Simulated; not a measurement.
# Re2W2O8, a composed functional: a self-consistent calculation at fixed positions

Program: an electronic-structure code (development build), plane waves with its own PAW datasets. The cell is a known structure type with other elements put in, at an estimated volume. It was generated, and needn't be a real material.

## Input

Lengths are in Å, energies in eV and positions fractional. Keys for the starting density, mixing and convergence are left out.

```yaml
crystal:
  lattice:
    - [4.63230519, 0.0, 0.0]
    - [0.0, 5.60591782, 0.0]
    - [-0.0706589, 0.0, 4.87741443]
  atoms:
    - { symbol: Re, position: [0.5, 0.6742, 0.25] }
    - { symbol: Re, position: [0.5, 0.3258, 0.75] }
    - { symbol: W, position: [0.0, 0.1819, 0.25] }
    - { symbol: W, position: [0.0, 0.8181, 0.75] }
    - { symbol: O, position: [0.216, 0.107, 0.937] }
    - { symbol: O, position: [0.784, 0.107, 0.563] }
    - { symbol: O, position: [0.784, 0.893, 0.063] }
    - { symbol: O, position: [0.216, 0.893, 0.437] }
    - { symbol: O, position: [0.256, 0.3766, 0.397] }
    - { symbol: O, position: [0.744, 0.3766, 0.103] }
    - { symbol: O, position: [0.744, 0.6234, 0.603] }
    - { symbol: O, position: [0.256, 0.6234, 0.897] }
kpoints:
  mp_grid: { grid: [4, 3, 4], shift: [0.0, 0.0, 0.5] }
magnetization:
  spin_polarized: false
scf:
  occupations: { method: fermi_dirac, width: 0.0984 }
  lower_state_search: "off"
hamiltonian:
  pseudopotentials: { kind: paw }
  xc: { exchange: pbe, correlation: lyp }
basis:
  ecutwfc: 420
```

## Result

- Free energy: -46994.5647 eV per cell, -3916.2137 eV per atom (its zero depends on the PAW datasets)
- Energy extrapolated to zero smearing: -46994.4265 eV per cell
- Valence electrons: 106
- k-points at the start of the run: 16
- Spin: not polarised

Electrons near each atom are the smooth valence density's integral over a sphere (radii in Å: Re 1.40, W 1.40, O 0.95). The spheres may overlap, only waves up to 11 Å⁻¹ are summed, and the values aren't ionic charges.

| Atom | Electrons |
|---|---|
| Re 1 | 13.92 |
| Re 2 | 13.92 |
| W 3 | 14.11 |
| W 4 | 14.11 |
| O 5 | 5.89 |
| O 6 | 5.89 |
| O 7 | 5.89 |
| O 8 | 5.89 |
| O 9 | 5.93 |
| O 10 | 5.93 |
| O 11 | 5.93 |
| O 12 | 5.93 |

Long-wave Fourier components of the smooth valence density, as its integral over the cell times exp(-iG·r), in electrons:

| h k l | d, Å | Re | Im |
|---|---|---|---|
| 0 1 0 | 5.606 | -0.40 | 0.00 |
| 1 0 0 | 4.632 | 1.48 | 0.00 |
| 0 1 1 | 3.680 | -2.02 | 0.00 |
| 0 1 -1 | 3.680 | 2.02 | 0.00 |
| 1 1 0 | 3.571 | 19.6 | 0.00 |
| 1 -1 0 | 3.571 | 19.6 | 0.00 |
| 1 1 -1 | 2.897 | 25.4 | 0.00 |
| 1 -1 -1 | 2.897 | -25.4 | 0.00 |
| 1 1 1 | 2.866 | -25.3 | 0.00 |
| 1 -1 1 | 2.866 | 25.3 | 0.00 |
| 0 2 0 | 2.803 | -13.5 | 0.00 |
| 0 0 2 | 2.439 | -9.11 | 0.00 |
| 0 2 1 | 2.430 | -3.89 | 0.00 |
| 0 2 -1 | 2.430 | 3.89 | 0.00 |

This state isn't known to be the ground state.
